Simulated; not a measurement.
# Mg3Tl3Ce3, PBE: a self-consistent calculation at fixed positions

Program: an electronic-structure code (development build), plane waves with its own PAW datasets. The cell matches entry 7222793 of the Crystallography Open Database, at 0.995 times its volume per atom.

## Input

Lengths are in Å, energies in eV and positions fractional. Keys for the starting density, mixing and convergence are left out.

```yaml
crystal:
  lattice:
    - [3.863468, 6.69172, 0.0]
    - [-3.863468, 6.69172, 0.0]
    - [0.0, 0.0, 4.728892]
  atoms:
    - { symbol: Mg, position: [0.7561, 0.2439, 0.5] }
    - { symbol: Mg, position: [0.2439, 0.0, 0.5] }
    - { symbol: Mg, position: [0.0, 0.7561, 0.5] }
    - { symbol: Tl, position: [0.0, 0.0, 0.0] }
    - { symbol: Tl, position: [0.6667, 0.6666, 0.5] }
    - { symbol: Tl, position: [0.3333, 0.3334, 0.5] }
    - { symbol: Ce, position: [0.42431, 0.57569, 0.0] }
    - { symbol: Ce, position: [0.57569, 0.0, 0.0] }
    - { symbol: Ce, position: [0.0, 0.42431, 0.0] }
kpoints:
  mp_grid: { grid: [3, 3, 4], shift: [0.0, 0.0, 0.0] }
magnetization:
  spin_polarized: false
scf:
  occupations: { method: fermi_dirac }
  lower_state_search: "off"
hamiltonian:
  pseudopotentials: { kind: paw }
  xc: pbe
basis:
  ecutwfc: 420
```

## Result

- Free energy: -59832.8002 eV per cell, -6648.0889 eV per atom (its zero depends on the PAW datasets)
- Energy extrapolated to zero smearing: -59832.3519 eV per cell
- Valence electrons: 105
- k-points at the start of the run: 12
- Spin: not polarised

Electrons near each atom are the smooth valence density's integral over a sphere (radii in Å: Mg 1.40, Tl 1.40, Ce 1.40). The spheres may overlap, only waves up to 11 Å⁻¹ are summed, and the values aren't ionic charges.

| Atom | Electrons |
|---|---|
| Mg 1 | 8.92 |
| Mg 2 | 8.92 |
| Mg 3 | 8.92 |
| Tl 4 | 11.45 |
| Tl 5 | 11.49 |
| Tl 6 | 11.49 |
| Ce 7 | 9.29 |
| Ce 8 | 9.29 |
| Ce 9 | 9.29 |

Long-wave Fourier components of the smooth valence density, as its integral over the cell times exp(-iG·r), in electrons:

| h k l | d, Å | Re | Im |
|---|---|---|---|
| 0 1 0 | 6.692 | 2.24 | 0.00 |
| 1 0 0 | 6.692 | 2.25 | 0.00 |
| 1 1 0 | 6.692 | 2.25 | 0.00 |
| 0 0 1 | 4.729 | -11.6 | 0.00 |
| 1 2 0 | 3.864 | 11.3 | -3.92 |
| 1 -1 0 | 3.864 | 11.3 | -3.92 |
| 2 1 0 | 3.864 | 11.3 | 3.92 |
| 0 1 1 | 3.862 | 3.98 | 0.00 |
| 0 1 -1 | 3.862 | 3.98 | 0.00 |
| 1 0 1 | 3.862 | 3.97 | 0.00 |
| 1 0 -1 | 3.862 | 3.97 | 0.00 |
| 1 1 1 | 3.862 | 3.97 | 0.00 |
| 1 1 -1 | 3.862 | 3.97 | 0.00 |
| 0 2 0 | 3.346 | 4.14 | 0.00 |

This state isn't known to be the ground state.
